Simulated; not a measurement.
# Ca4Si4Zn4, r2SCAN: a self-consistent calculation at fixed positions

Program: an electronic-structure code (development build), plane waves with its own PAW datasets. The cell is a known structure type with other elements put in, at an estimated volume, with no exact symmetry. It was generated, and needn't be a real material.

## Input

Lengths are in Å, energies in eV and positions fractional. Keys for the starting density, mixing and convergence are left out.

```yaml
crystal:
  lattice:
    - [7.4689077, 0.03588207, -0.01016545]
    - [0.02126609, 4.3212157, 0.00605004]
    - [-0.01132801, 0.01137546, 8.22660194]
  atoms:
    - { symbol: Ca, position: [0.012562, 0.235731, 0.683272] }
    - { symbol: Ca, position: [0.48151, 0.766685, 0.175671] }
    - { symbol: Ca, position: [0.519137, 0.234426, 0.829984] }
    - { symbol: Ca, position: [0.989106, 0.750765, 0.318296] }
    - { symbol: Si, position: [0.270144, 0.251629, 0.389336] }
    - { symbol: Si, position: [0.224697, 0.762717, 0.880624] }
    - { symbol: Si, position: [0.764386, 0.245672, 0.119033] }
    - { symbol: Si, position: [0.747681, 0.743732, 0.612111] }
    - { symbol: Zn, position: [0.143811, 0.252383, 0.067232] }
    - { symbol: Zn, position: [0.355056, 0.749584, 0.553957] }
    - { symbol: Zn, position: [0.645531, 0.243556, 0.42929] }
    - { symbol: Zn, position: [0.863393, 0.764213, 0.945947] }
kpoints:
  mp_grid: { grid: [3, 4, 3], shift: [0.0, 0.0, 0.0] }
magnetization:
  spin_polarized: false
scf:
  occupations: { method: fermi_dirac }
  lower_state_search: "off"
hamiltonian:
  pseudopotentials: { kind: paw }
  xc: r2scan
basis:
  ecutwfc: 500
```

## Result

- Free energy: -23150.1473 eV per cell, -1929.1789 eV per atom (its zero depends on the PAW datasets)
- Energy extrapolated to zero smearing: -23150.1149 eV per cell
- Valence electrons: 104
- k-points at the start of the run: 19
- Spin: not polarised

Electrons near each atom are the smooth valence density's integral over a sphere (radii in Å: Ca 1.40, Si 1.40, Zn 1.40). The spheres may overlap, only waves up to 11 Å⁻¹ are summed, and the values aren't ionic charges.

| Atom | Electrons |
|---|---|
| Ca 1 | 8.44 |
| Ca 2 | 8.43 |
| Ca 3 | 8.39 |
| Ca 4 | 8.44 |
| Si 5 | 3.19 |
| Si 6 | 3.17 |
| Si 7 | 3.20 |
| Si 8 | 3.13 |
| Zn 9 | 11.13 |
| Zn 10 | 11.12 |
| Zn 11 | 11.12 |
| Zn 12 | 11.14 |

Long-wave Fourier components of the smooth valence density, as the integral over the cell of the density times exp(-iG·r), in electrons:

| h k l | d, Å | Re | Im |
|---|---|---|---|
| 0 0 1 | 8.227 | 0.84 | -2.05 |
| 1 0 0 | 7.469 | 1.00 | -0.29 |
| 1 0 -1 | 5.537 | 11.4 | -0.40 |
| 1 0 1 | 5.522 | 11.2 | 1.12 |
| 0 1 0 | 4.321 | 3.39 | 0.00 |
| 0 0 2 | 4.113 | 11.8 | 0.63 |
| 0 1 1 | 3.830 | 5.37 | 0.26 |
| 0 1 -1 | 3.821 | -3.48 | -1.08 |
| 1 1 0 | 3.756 | 0.52 | 1.51 |
| 2 0 0 | 3.734 | 10.3 | 0.15 |
| 1 -1 0 | 3.724 | -1.38 | 0.23 |
| 1 0 -2 | 3.607 | 14.4 | 1.17 |
| 1 0 2 | 3.599 | -16.0 | -1.94 |
| 1 1 1 | 3.418 | -20.3 | 1.87 |

This state isn't known to be the ground state.
